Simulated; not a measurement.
# Li2PbSiS4, Hartree-Fock: a self-consistent calculation at fixed positions

Program: an electronic-structure code (development build), plane waves with its own PAW datasets. The cell is strained, with displaced atoms. It was generated, and needn't be a real material.

## Input

Lengths are in Å, energies in eV and positions fractional. Keys for the starting density, mixing and convergence are left out.

```yaml
crystal:
  lattice:
    - [-3.182287, 3.216034, 3.818523]
    - [3.189018, -3.252752, 3.854829]
    - [3.191346, 3.261811, -3.849204]
  atoms:
    - { symbol: Li, position: [0.745514, 0.278581, 0.504003] }
    - { symbol: Li, position: [0.246539, 0.754069, 0.506726] }
    - { symbol: Pb, position: [0.490391, 0.461021, 0.972939] }
    - { symbol: Si, position: [0.006705, 0.984576, 0.983917] }
    - { symbol: S, position: [0.328491, 0.338318, 0.334029] }
    - { symbol: S, position: [0.619703, 0.023801, 0.952432] }
    - { symbol: S, position: [0.967067, 0.944209, 0.605053] }
    - { symbol: S, position: [0.983763, 0.645274, 0.998132] }
kpoints:
  mp_grid: { grid: [2, 2, 3], shift: [0, 0, 0] }
magnetization:
  spin_polarized: false
scf:
  occupations: { method: fermi_dirac }
hamiltonian:
  pseudopotentials: { kind: paw }
  xc: hf
basis:
  ecutwfc: 420
```

## Result

The hybrid ran on the mesh above. Its free energy and density were then corrected to a 4×4×4 mesh, by adding the change that a PBE run showed between the two meshes.

- Free energy: -16361.6076 eV per cell, -2045.2010 eV per atom (its zero depends on the PAW datasets)
- Valence electrons: 48
- k-points at the start of the run: 8
- Spin: not polarised

Electrons near each atom are the smooth valence density's integral over a sphere (radii in Å: Li 1.40, Pb 1.40, Si 1.40, S 1.32). The spheres may overlap, only waves up to 11 Å⁻¹ are summed, and the values aren't ionic charges.

| Atom | Electrons |
|---|---|
| Li 1 | 2.73 |
| Li 2 | 3.11 |
| Pb 3 | 11.72 |
| Si 4 | 4.23 |
| S 5 | 5.63 |
| S 6 | 5.49 |
| S 7 | 5.59 |
| S 8 | 5.62 |

Long-wave Fourier components of the smooth valence density, as its integral over the cell times exp(-iG·r), in electrons:

| h k l | d, Å | Re | Im |
|---|---|---|---|
| 0 1 -1 | 4.973 | -4.34 | -3.19 |
| 1 0 0 | 4.927 | -4.79 | -0.28 |
| 0 1 0 | 4.910 | -4.68 | -1.63 |
| 1 0 -1 | 4.902 | -4.39 | 1.88 |
| 0 0 1 | 4.552 | 10.5 | 2.36 |
| 1 -1 0 | 4.539 | 10.3 | -4.23 |
| 1 1 -1 | 3.837 | -0.61 | 0.79 |
| 1 -1 1 | 3.239 | 4.96 | -1.95 |
| 1 -1 -1 | 3.190 | 4.53 | -1.48 |
| 0 2 -1 | 2.942 | 10.9 | -7.19 |
| 1 1 -2 | 2.942 | 11.8 | 6.73 |
| 1 1 0 | 2.926 | 8.95 | 9.54 |
| 2 0 -1 | 2.919 | 11.4 | -6.83 |
| 0 1 -2 | 2.712 | -7.36 | 5.26 |

This state isn't known to be the ground state.
